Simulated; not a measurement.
# SrGeO3, a composed functional: a self-consistent calculation at fixed positions

Program: an electronic-structure code (development build), plane waves with its own PAW datasets. The cell is strained, with displaced atoms. It was generated, and needn't be a real material.

## Input

Lengths are in Å, energies in eV and positions fractional. Keys for the starting density, mixing and convergence are left out.

```yaml
crystal:
  lattice:
    - [3.780207, 0.035971, 0.009782]
    - [0.035971, 3.717979, 0.018171]
    - [0.009782, 0.018171, 3.714512]
  atoms:
    - { symbol: Sr, position: [0.981843, 0.989696, 0.975934] }
    - { symbol: Ge, position: [0.488576, 0.508869, 0.483742] }
    - { symbol: O, position: [0.016158, 0.519747, 0.500192] }
    - { symbol: O, position: [0.520409, 0.024345, 0.499882] }
    - { symbol: O, position: [0.500615, 0.504394, 0.98478] }
kpoints:
  mp_grid: { grid: [5, 5, 5], shift: [0.5, 0.5, 0.0] }
magnetization:
  spin_polarized: false
scf:
  occupations: { method: fermi_dirac, width: 0.0299 }
  lower_state_search: "off"
hamiltonian:
  pseudopotentials: { kind: paw }
  xc: { exchange: b88, correlation: pbe }
basis:
  ecutwfc: 420
```

## Result

- Free energy: -9571.3407 eV per cell, -1914.2681 eV per atom (its zero depends on the PAW datasets)
- Energy extrapolated to zero smearing: -9571.3407 eV per cell
- Valence electrons: 42
- k-points at the start of the run: 63
- Spin: not polarised

Electrons near each atom are the smooth valence density's integral over a sphere (radii in Å: Sr 1.40, Ge 1.40, O 0.95). The spheres may overlap, only waves up to 11 Å⁻¹ are summed, and the values aren't ionic charges.

| Atom | Electrons |
|---|---|
| Sr 1 | 8.22 |
| Ge 2 | 14.88 |
| O 3 | 5.85 |
| O 4 | 5.85 |
| O 5 | 5.84 |

Long-wave Fourier components of the smooth valence density, as the integral over the cell of the density times exp(-iG·r), in electrons:

| h k l | d, Å | Re | Im |
|---|---|---|---|
| 1 0 0 | 3.780 | -9.70 | 0.06 |
| 0 1 0 | 3.717 | -9.71 | 0.95 |
| 0 0 1 | 3.714 | -9.72 | 0.30 |
| 1 1 0 | 2.676 | 8.89 | 2.87 |
| 1 0 1 | 2.656 | 8.36 | 2.11 |
| 1 0 -1 | 2.643 | 8.59 | -0.11 |
| 0 1 1 | 2.640 | 8.51 | 1.10 |
| 1 -1 0 | 2.625 | 8.46 | 1.23 |
| 0 1 -1 | 2.615 | 8.43 | -1.08 |
| 1 1 1 | 2.182 | 5.00 | -1.55 |
| 1 1 -1 | 2.160 | 4.97 | -1.41 |
| 1 -1 -1 | 2.147 | 5.09 | -0.56 |
| 1 -1 1 | 2.140 | 5.19 | -0.68 |
| 2 0 0 | 1.890 | 17.2 | 0.13 |

This state isn't known to be the ground state.
